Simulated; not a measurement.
# PtF6Zn, a composed functional: a self-consistent calculation at fixed positions

Program: an electronic-structure code (development build), plane waves with its own PAW datasets. The cell is disordered. It was generated, and needn't be a real material.

## Input

Lengths are in Å, energies in eV and positions fractional. Keys for the starting density, mixing and convergence are left out.

```yaml
crystal:
  lattice:
    - [5.424333, -0.07768, 0.156047]
    - [0.29811, 4.261756, 0.675137]
    - [-0.548765, -0.404167, 4.448214]
  atoms:
    - { symbol: Pt, position: [0.666655, 0.928156, 0.133717] }
    - { symbol: F, position: [0.418193, 0.444057, 0.189141] }
    - { symbol: F, position: [0.128697, 0.722537, 0.257261] }
    - { symbol: F, position: [0.798479, 0.305356, 0.723677] }
    - { symbol: F, position: [0.090998, 0.398827, 0.981229] }
    - { symbol: F, position: [0.891551, 0.401414, 0.323666] }
    - { symbol: F, position: [0.509715, 0.587995, 0.591285] }
    - { symbol: Zn, position: [0.160454, 0.91777, 0.743802] }
kpoints:
  mp_grid: { grid: [4, 4, 4], shift: [0.5, 0.0, 0.0] }
magnetization:
  spin_polarized: false
scf:
  occupations: { method: fermi_dirac }
  lower_state_search: "off"
hamiltonian:
  pseudopotentials: { kind: paw }
  xc: { exchange: b88, correlation: lyp }
basis:
  ecutwfc: 420
```

## Result

- Free energy: -20725.3382 eV per cell, -2590.6673 eV per atom (its zero depends on the PAW datasets)
- Energy extrapolated to zero smearing: -20725.1744 eV per cell
- Valence electrons: 72
- k-points at the start of the run: 32
- Spin: not polarised

Electrons near each atom are the smooth valence density's integral over a sphere (radii in Å: Pt 1.40, F 0.96, Zn 1.40). The spheres may overlap, only waves up to 11 Å⁻¹ are summed, and the values aren't ionic charges.

| Atom | Electrons |
|---|---|
| Pt 1 | 16.23 |
| F 2 | 6.48 |
| F 3 | 6.57 |
| F 4 | 6.48 |
| F 5 | 6.52 |
| F 6 | 6.51 |
| F 7 | 6.51 |
| Zn 8 | 10.51 |

Long-wave Fourier components of the smooth valence density, as the integral over the cell of the density times exp(-iG·r), in electrons:

| h k l | d, Å | Re | Im |
|---|---|---|---|
| 1 0 0 | 5.393 | 2.71 | 3.54 |
| 0 0 1 | 4.472 | 8.08 | -7.95 |
| 0 1 0 | 4.309 | -3.52 | 4.90 |
| 1 0 -1 | 3.617 | -5.61 | -4.49 |
| 1 1 0 | 3.478 | 7.06 | -1.14 |
| 1 0 1 | 3.291 | 7.32 | 5.11 |
| 1 -1 0 | 3.264 | -7.80 | 8.01 |
| 0 1 1 | 3.206 | 10.8 | 3.32 |
| 0 1 -1 | 3.009 | 2.26 | -5.93 |
| 1 -1 -1 | 2.781 | -12.1 | 7.97 |
| 1 1 -1 | 2.760 | -29.3 | -3.91 |
| 1 1 1 | 2.731 | 2.60 | 23.6 |
| 2 0 0 | 2.696 | -1.80 | -13.7 |
| 1 -1 1 | 2.513 | 9.48 | 11.4 |

This state isn't known to be the ground state.
